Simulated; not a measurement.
# CO3MgNa4, a composed functional: a self-consistent calculation at fixed positions

Program: an electronic-structure code (development build), plane waves with its own PAW datasets. The system is an isolated atom, molecule or cluster in a periodic box.

## Input

Lengths are in Å, energies in eV and positions fractional. Keys for the starting density, mixing and convergence are left out.

```yaml
crystal:
  lattice:
    - [12.425281, 0.0, 0.0]
    - [0.0, 13.449395, 0.0]
    - [0.0, 0.0, 12.039746]
  atoms:
    - { symbol: C, position: [0.448130379, 0.467324459, 0.608652993], spin: 0.2222 }
    - { symbol: O, position: [0.518777036, 0.439419048, 0.544343384], spin: 0.2222 }
    - { symbol: O, position: [0.378559937, 0.407069108, 0.643334958], spin: 0.2222 }
    - { symbol: O, position: [0.457609924, 0.548849564, 0.652851269], spin: 0.2222 }
    - { symbol: Mg, position: [0.679568082, 0.418061609, 0.541809397], spin: 0.2222 }
    - { symbol: Na, position: [0.550498694, 0.649097277, 0.524945633], spin: 0.2222 }
    - { symbol: Na, position: [0.531139835, 0.497421808, 0.347148731], spin: 0.2222 }
    - { symbol: Na, position: [0.444361932, 0.311004269, 0.441215924], spin: 0.2222 }
    - { symbol: Na, position: [0.320431918, 0.688995731, 0.613851144], spin: 0.2222 }
kpoints:
  mp_grid: { grid: [1, 1, 1], shift: [0.0, 0.0, 0.0] }
magnetization:
  spin_polarized: true
scf:
  occupations: { method: fermi_dirac }
hamiltonian:
  pseudopotentials: { kind: paw }
  xc:
    exchange: { pbe: { weight: 1.0, kappa: 0.976, mu: 0.1826 } }
    correlation: lyp
basis:
  ecutwfc: 420
```

## Result

- Free energy: -9798.6975 eV per cell, -1088.7442 eV per atom (its zero depends on the PAW datasets)
- Energy extrapolated to zero smearing: -9798.6137 eV per cell
- Valence electrons: 68
- k-points at the start of the run: 1
- Spin: collinear, with every site's spin moment under 0.01 μB

Electrons near each atom are the smooth valence density's integral over a sphere (radii in Å: C 1.06, O 0.95, Mg 1.40, Na 1.40). The spheres may overlap, only waves up to 11 Å⁻¹ are summed, and the values aren't ionic charges.

| Atom | Electrons |
|---|---|
| C 1 | 6.61 |
| O 2 | 6.10 |
| O 3 | 5.93 |
| O 4 | 6.03 |
| Mg 5 | 8.93 |
| Na 6 | 8.26 |
| Na 7 | 8.24 |
| Na 8 | 8.20 |
| Na 9 | 8.15 |

Long-wave Fourier components of the smooth valence density, as its integral over the cell times exp(-iG·r), in electrons:

| h k l | d, Å | Re | Im |
|---|---|---|---|
| 0 1 0 | 13.449 | -49.1 | -2.52 |
| 1 0 0 | 12.425 | -52.4 | -3.91 |
| 0 0 1 | 12.040 | -53.2 | 13.1 |
| 1 1 0 | 9.127 | 43.6 | 1.80 |
| 1 -1 0 | 9.127 | 34.1 | -4.19 |
| 0 1 1 | 8.970 | 32.0 | -6.41 |
| 0 1 -1 | 8.970 | 43.0 | 12.2 |
| 1 0 1 | 8.646 | 48.6 | -6.63 |
| 1 0 -1 | 8.646 | 32.9 | 7.25 |
| 1 1 1 | 7.273 | -34.2 | 10.4 |
| 1 1 -1 | 7.273 | -31.6 | -9.72 |
| 1 -1 1 | 7.273 | -34.4 | 7.00 |
| 1 -1 -1 | 7.273 | -16.5 | 4.95 |
| 0 2 0 | 6.725 | 13.1 | 7.76 |

This state isn't known to be the ground state.
